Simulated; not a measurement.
# Nd2Co2PtC, r2SCAN: a self-consistent calculation at fixed positions

Program: an electronic-structure code (development build), plane waves with its own PAW datasets. The cell is a known structure type with other elements put in, at an estimated volume. It was generated, and needn't be a real material.

## Input

Lengths are in Å, energies in eV and positions fractional. Keys for the starting density, mixing and convergence are left out.

```yaml
crystal:
  lattice:
    - [-2.084884, 3.095877, 4.45256]
    - [4.169768, 0.0, 0.0]
    - [2.084884, 3.095877, -4.45256]
  atoms:
    - { symbol: Nd, position: [0.19023, 0.69023, 0.80977] }
    - { symbol: Nd, position: [0.80977, 0.30977, 0.19023] }
    - { symbol: Co, position: [0.292, 0.0, 0.292] }
    - { symbol: Co, position: [0.708, 0.0, 0.708] }
    - { symbol: Pt, position: [0.5, 0.5, 0.5] }
    - { symbol: C, position: [0.0, 0.0, 0.0] }
kpoints:
  mp_grid: { grid: [4, 5, 4], shift: [0.0, 0.5, 0.0] }
magnetization:
  spin_polarized: false
scf:
  occupations: { method: fermi_dirac }
hamiltonian:
  pseudopotentials: { kind: paw }
  xc: r2scan
basis:
  ecutwfc: 500
```

## Result

- Free energy: -37738.2466 eV per cell, -6289.7078 eV per atom (its zero depends on the PAW datasets)
- Energy extrapolated to zero smearing: -37737.8390 eV per cell
- Valence electrons: 84
- k-points at the start of the run: 42 (the crystal's symmetry wasn't imposed)
- Spin: not polarised

Electrons near each atom are the smooth valence density's integral over a sphere (radii in Å: Nd 1.40, Co 1.39, Pt 1.40, C 1.06). The spheres may overlap, only waves up to 11 Å⁻¹ are summed, and the values aren't ionic charges.

| Atom | Electrons |
|---|---|
| Nd 1 | 11.46 |
| Nd 2 | 11.46 |
| Co 3 | 17.22 |
| Co 4 | 17.22 |
| Pt 5 | 17.08 |
| C 6 | 3.92 |

Long-wave Fourier components of the smooth valence density, as its integral over the cell times exp(-iG·r), in electrons:

| h k l | d, Å | Re | Im |
|---|---|---|---|
| 0 0 1 | 5.084 | -12.0 | 0.00 |
| 1 0 0 | 5.084 | -12.0 | 0.00 |
| 1 0 -1 | 4.453 | 33.1 | 0.00 |
| 0 1 0 | 3.776 | 11.7 | 0.00 |
| 1 -1 -1 | 3.776 | 11.7 | 0.00 |
| 0 1 1 | 3.459 | -7.39 | 0.00 |
| 1 -1 0 | 3.459 | -7.39 | 0.00 |
| 1 0 1 | 3.096 | 5.06 | 0.00 |
| 0 1 -1 | 2.731 | 14.2 | 0.00 |
| 1 1 0 | 2.731 | 14.2 | 0.00 |
| 1 -1 -2 | 2.731 | 14.2 | 0.00 |
| 2 -1 -1 | 2.731 | 14.2 | 0.00 |
| 1 0 -2 | 2.677 | -23.7 | 0.00 |
| 2 0 -1 | 2.677 | -23.7 | 0.00 |

This state isn't known to be the ground state.
